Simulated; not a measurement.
# P8B8, a composed functional: a self-consistent calculation at fixed positions

Program: an electronic-structure code (development build), plane waves with its own PAW datasets. The cell is a known structure type with other elements put in, at an estimated volume. It was generated, and needn't be a real material.

## Input

Lengths are in Å, energies in eV and positions fractional. Keys for the starting density, mixing and convergence are left out.

```yaml
crystal:
  lattice:
    - [0.0, 0.0, 4.410219]
    - [5.556603, -5.556603, 2.205109]
    - [5.556603, 5.556603, -2.205109]
  atoms:
    - { symbol: P, position: [0.0031, 0.6219, 0.3781] }
    - { symbol: P, position: [0.625, 0.1219, 0.6219] }
    - { symbol: P, position: [0.7469, 0.8781, 0.1219] }
    - { symbol: P, position: [0.625, 0.3781, 0.8781] }
    - { symbol: P, position: [0.9969, 0.3781, 0.6219] }
    - { symbol: P, position: [0.375, 0.6219, 0.1219] }
    - { symbol: P, position: [0.2531, 0.1219, 0.8781] }
    - { symbol: P, position: [0.375, 0.8781, 0.3781] }
    - { symbol: B, position: [0.576, 0.568, 0.432] }
    - { symbol: B, position: [0.144, 0.068, 0.568] }
    - { symbol: B, position: [0.212, 0.932, 0.068] }
    - { symbol: B, position: [0.144, 0.432, 0.932] }
    - { symbol: B, position: [0.424, 0.432, 0.568] }
    - { symbol: B, position: [0.856, 0.568, 0.068] }
    - { symbol: B, position: [0.788, 0.068, 0.932] }
    - { symbol: B, position: [0.856, 0.932, 0.432] }
kpoints:
  mp_grid: { grid: [5, 3, 3], shift: [0.0, 0.0, 0.0] }
magnetization:
  spin_polarized: false
scf:
  occupations: { method: fermi_dirac }
  lower_state_search: "off"
hamiltonian:
  pseudopotentials: { kind: paw }
  xc: { exchange: r2scan, correlation: pbe }
basis:
  ecutwfc: 500
```

## Result

- Free energy: -7302.0623 eV per cell, -456.3789 eV per atom (its zero depends on the PAW datasets)
- Energy extrapolated to zero smearing: -7301.9321 eV per cell
- Valence electrons: 64
- k-points at the start of the run: 16
- Spin: not polarised

Electrons near each atom are the smooth valence density's integral over a sphere (radii in Å: P 1.39, B 1.15). The spheres may overlap, only waves up to 11 Å⁻¹ are summed, and the values aren't ionic charges.

| Atom | Electrons |
|---|---|
| P 1 | 4.36 |
| P 2 | 4.36 |
| P 3 | 4.36 |
| P 4 | 4.36 |
| P 5 | 4.36 |
| P 6 | 4.36 |
| P 7 | 4.36 |
| P 8 | 4.36 |
| B 9 | 2.47 |
| B 10 | 2.47 |
| B 11 | 2.47 |
| B 12 | 2.47 |
| B 13 | 2.47 |
| B 14 | 2.47 |
| B 15 | 2.47 |
| B 16 | 2.47 |

Long-wave Fourier components of the smooth valence density, as its integral over the cell times exp(-iG·r), in electrons:

| h k l | d, Å | Re | Im |
|---|---|---|---|
| 0 1 -1 | 5.557 | -17.1 | 0.00 |
| 0 1 1 | 5.557 | 17.1 | 0.00 |
| 1 0 0 | 4.099 | -0.27 | 0.00 |
| 1 0 -1 | 4.099 | -0.27 | 0.00 |
| 1 1 0 | 4.099 | -0.27 | 0.00 |
| 1 1 -1 | 4.099 | 0.27 | 0.00 |
| 0 0 2 | 3.929 | 10.2 | 0.00 |
| 0 2 0 | 3.929 | 10.2 | 0.00 |
| 1 1 -2 | 3.299 | 0.05 | 0.00 |
| 1 0 1 | 3.299 | 0.05 | 0.00 |
| 1 0 -2 | 3.299 | 0.06 | 0.00 |
| 1 1 1 | 3.299 | -0.05 | 0.00 |
| 1 2 0 | 3.299 | 0.06 | 0.00 |
| 1 2 -1 | 3.299 | 0.05 | 0.00 |

This state isn't known to be the ground state.
